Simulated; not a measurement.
# BeCu, r2SCAN +U with spin-orbit coupling: a self-consistent calculation at fixed positions

Program: an electronic-structure code (development build), plane waves with its own PAW datasets. The cell is strained, with displaced atoms. It was generated, and needn't be a real material.

## Input

Lengths are in Å, energies in eV and positions fractional. Keys for the starting density, mixing and convergence are left out.

```yaml
crystal:
  lattice:
    - [2.659273, 0.014083, -0.026996]
    - [0.014083, 2.690922, 0.005884]
    - [-0.026996, 0.005884, 2.752219]
  atoms:
    - { symbol: Be, position: [0.995595, 0.96345, 0.030717] }
    - { symbol: Cu, position: [0.531782, 0.454431, 0.477248], spin: 1, spin_axis: [-0.00981, 0.00214, 0.99995] }
kpoints:
  mp_grid: { grid: [7, 7, 6], shift: [0.0, 0.5, 0.0] }
magnetization:
  noncollinear: true
  spin_orbit: true
scf:
  occupations: { method: fermi_dirac, width: 0.0331 }
hamiltonian:
  pseudopotentials: { kind: paw_fr }
  xc: r2scan
  hubbard:
    projectors: all-electron-ortho-atomic
    sites: [{ species: Cu, l: d, u_eff: 5.83 }]
basis:
  ecutwfc: 500
```

## Result

- Free energy: -6722.4976 eV per cell, -3361.2488 eV per atom (its zero depends on the PAW datasets)
- Energy extrapolated to zero smearing: -6722.4965 eV per cell
- Valence electrons: 21
- k-points at the start of the run: 294
- Spin: spinor wavefunctions, with every site's spin moment under 0.01 μB

Electrons near each atom are the smooth valence density's integral over a sphere (radii in Å: Be 1.31, Cu 1.40). The spheres may overlap, only waves up to 11 Å⁻¹ are summed, and the values aren't ionic charges.

| Atom | Electrons |
|---|---|
| Be 1 | 2.15 |
| Cu 2 | 19.08 |

Eigenvalues of the Hubbard occupation matrices (spin and orbital together):

- Cu 2 3d: 0.98 0.98 0.98 0.98 0.98 0.98 0.99 0.99 0.99 0.99

Long-wave Fourier components of the smooth valence density, as the integral over the cell of the density times exp(-iG·r), in electrons:

| h k l | d, Å | Re | Im |
|---|---|---|---|
| 0 0 1 | 2.752 | -13.4 | -2.11 |
| 0 1 0 | 2.691 | -12.9 | -3.82 |
| 1 0 0 | 2.659 | -13.1 | 2.76 |
| 1 0 -1 | 1.931 | 10.4 | -3.70 |
| 0 1 1 | 1.928 | 10.0 | 4.58 |
| 0 1 -1 | 1.920 | 10.9 | 1.57 |
| 1 1 0 | 1.901 | 10.8 | 0.94 |
| 1 0 1 | 1.893 | 10.8 | -0.62 |
| 1 -1 0 | 1.881 | 9.53 | -5.04 |
| 1 1 -1 | 1.573 | -9.14 | 0.49 |
| 1 -1 -1 | 1.566 | -7.38 | 5.33 |
| 1 1 1 | 1.556 | -8.82 | -2.05 |
| 1 -1 1 | 1.541 | -8.43 | 3.02 |
| 0 0 2 | 1.376 | 7.36 | 2.19 |

This state isn't known to be the ground state.
